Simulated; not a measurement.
# Se4PrCe3, a composed functional: a self-consistent calculation at fixed positions

Program: an electronic-structure code (development build), plane waves with its own PAW datasets. The cell is a crystal's, with a point defect. It was generated, and needn't be a real material.

## Input

Lengths are in Å, energies in eV and positions fractional. Keys for the starting density, mixing and convergence are left out.

```yaml
crystal:
  lattice:
    - [-3.119652, 3.124423, 6.258709]
    - [3.108509, -3.115672, 6.248762]
    - [3.119016, 3.124983, -0.000598]
  atoms:
    - { symbol: Se, position: [0.250131, 0.252766, 0.972769] }
    - { symbol: Se, position: [0.26458, 0.742542, 0.486298] }
    - { symbol: Se, position: [0.787496, 0.247451, 0.522205] }
    - { symbol: Se, position: [0.764653, 0.743604, 0.001703] }
    - { symbol: Pr, position: [0.980597, 0.023672, 0.971962] }
    - { symbol: Ce, position: [0.980417, 0.499345, 0.514467] }
    - { symbol: Ce, position: [0.512056, 0.990156, 0.518932] }
    - { symbol: Ce, position: [0.522344, 0.510341, 0.973817] }
kpoints:
  mp_grid: { grid: [3, 3, 4], shift: [0.0, 0.5, 0.0] }
magnetization:
  spin_polarized: false
scf:
  occupations: { method: fermi_dirac }
  lower_state_search: "off"
hamiltonian:
  pseudopotentials: { kind: paw }
  xc: { exchange: { b88: 0.41, rpw86: 0.59 }, correlation: lda }
basis:
  ecutwfc: 420
```

## Result

- Free energy: -49245.8098 eV per cell, -6155.7262 eV per atom (its zero depends on the PAW datasets)
- Energy extrapolated to zero smearing: -49245.1159 eV per cell
- Valence electrons: 113
- k-points at the start of the run: 19
- Spin: not polarised

Electrons near each atom are the smooth valence density's integral over a sphere (radii in Å: Se 1.40, Pr 1.40, Ce 1.40). The spheres may overlap, only waves up to 11 Å⁻¹ are summed, and the values aren't ionic charges.

| Atom | Electrons |
|---|---|
| Se 1 | 15.12 |
| Se 2 | 15.12 |
| Se 3 | 15.28 |
| Se 4 | 15.21 |
| Pr 5 | 10.47 |
| Ce 6 | 9.36 |
| Ce 7 | 9.31 |
| Ce 8 | 9.33 |

Long-wave Fourier components of the smooth valence density, as its integral over the cell times exp(-iG·r), in electrons:

| h k l | d, Å | Re | Im |
|---|---|---|---|
| 1 0 0 | 7.214 | 4.48 | 4.29 |
| 0 1 0 | 7.198 | -0.42 | -0.42 |
| 1 1 0 | 6.254 | 0.57 | -6.08 |
| 0 0 1 | 4.415 | 0.90 | 7.15 |
| 1 -1 0 | 4.408 | 1.27 | 5.49 |
| 2 1 0 | 3.772 | 3.83 | -0.32 |
| 1 0 1 | 3.768 | -0.53 | 1.59 |
| 0 1 -1 | 3.767 | -4.47 | -1.48 |
| 1 2 0 | 3.766 | -1.10 | 1.26 |
| 1 0 -1 | 3.763 | 1.38 | 0.43 |
| 0 1 1 | 3.761 | 5.85 | -0.55 |
| 1 1 -1 | 3.607 | -24.1 | 3.73 |
| 2 0 0 | 3.607 | -22.7 | 10.7 |
| 1 1 1 | 3.606 | -22.9 | 2.95 |

This state isn't known to be the ground state.
